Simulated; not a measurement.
# Ba2Ag2Bi2, RPBE: a self-consistent calculation at fixed positions

Program: an electronic-structure code (development build), plane waves with its own PAW datasets. The cell is a slab in vacuum. It was generated, and needn't be a real material.

## Input

Lengths are in Å, energies in eV and positions fractional. Keys for the starting density, mixing and convergence are left out.

```yaml
crystal:
  lattice:
    - [4.892712, 0.0, 0.0]
    - [0.248824, -9.187418, 0.0]
    - [0.0, 0.0, 15.809918]
  atoms:
    - { symbol: Ba, position: [0.923982, 0.003764, 0.033248] }
    - { symbol: Ba, position: [0.899728, 0.493287, 0.042581] }
    - { symbol: Ag, position: [0.927867, 0.270453, 0.223961] }
    - { symbol: Ag, position: [0.425987, 0.781316, 0.128244] }
    - { symbol: Bi, position: [0.86419, 0.732271, 0.242513] }
    - { symbol: Bi, position: [0.377892, 0.274813, 0.125734] }
kpoints:
  mp_grid: { grid: [4, 2, 1], shift: [0.0, 0.5, 0.0] }
magnetization:
  spin_polarized: false
scf:
  occupations: { method: fermi_dirac }
  lower_state_search: "off"
hamiltonian:
  pseudopotentials: { kind: paw }
  xc: rpbe
basis:
  ecutwfc: 420
```

## Result

- Free energy: -51939.2836 eV per cell, -8656.5473 eV per atom (its zero depends on the PAW datasets)
- Energy extrapolated to zero smearing: -51939.1863 eV per cell
- Valence electrons: 88
- k-points at the start of the run: 4
- Spin: not polarised

Electrons near each atom are the smooth valence density's integral over a sphere (radii in Å: Ba 1.40, Ag 1.40, Bi 1.40). The spheres may overlap, only waves up to 11 Å⁻¹ are summed, and the values aren't ionic charges.

| Atom | Electrons |
|---|---|
| Ba 1 | 7.31 |
| Ba 2 | 7.35 |
| Ag 3 | 17.93 |
| Ag 4 | 17.95 |
| Bi 5 | 12.72 |
| Bi 6 | 12.93 |

Long-wave Fourier components of the smooth valence density, as its integral over the cell times exp(-iG·r), in electrons:

| h k l | d, Å | Re | Im |
|---|---|---|---|
| 0 0 1 | 15.810 | 45.3 | -61.7 |
| 0 1 0 | 9.187 | -2.51 | -0.65 |
| 0 1 1 | 7.944 | -0.45 | 3.07 |
| 0 1 -1 | 7.944 | 1.58 | -3.34 |
| 0 0 2 | 7.905 | -16.6 | -46.2 |
| 0 1 2 | 5.992 | 3.41 | 2.76 |
| 0 1 -2 | 5.992 | 4.00 | 2.27 |
| 0 0 3 | 5.270 | -20.4 | -2.08 |
| 1 0 0 | 4.891 | 9.56 | 6.77 |
| 1 0 1 | 4.672 | 2.91 | -10.8 |
| 1 0 -1 | 4.672 | -9.29 | 4.89 |
| 0 2 0 | 4.594 | -39.6 | 11.3 |
| 0 1 3 | 4.571 | 5.93 | -1.22 |
| 0 1 -3 | 4.571 | -4.36 | 4.85 |

This state isn't known to be the ground state.
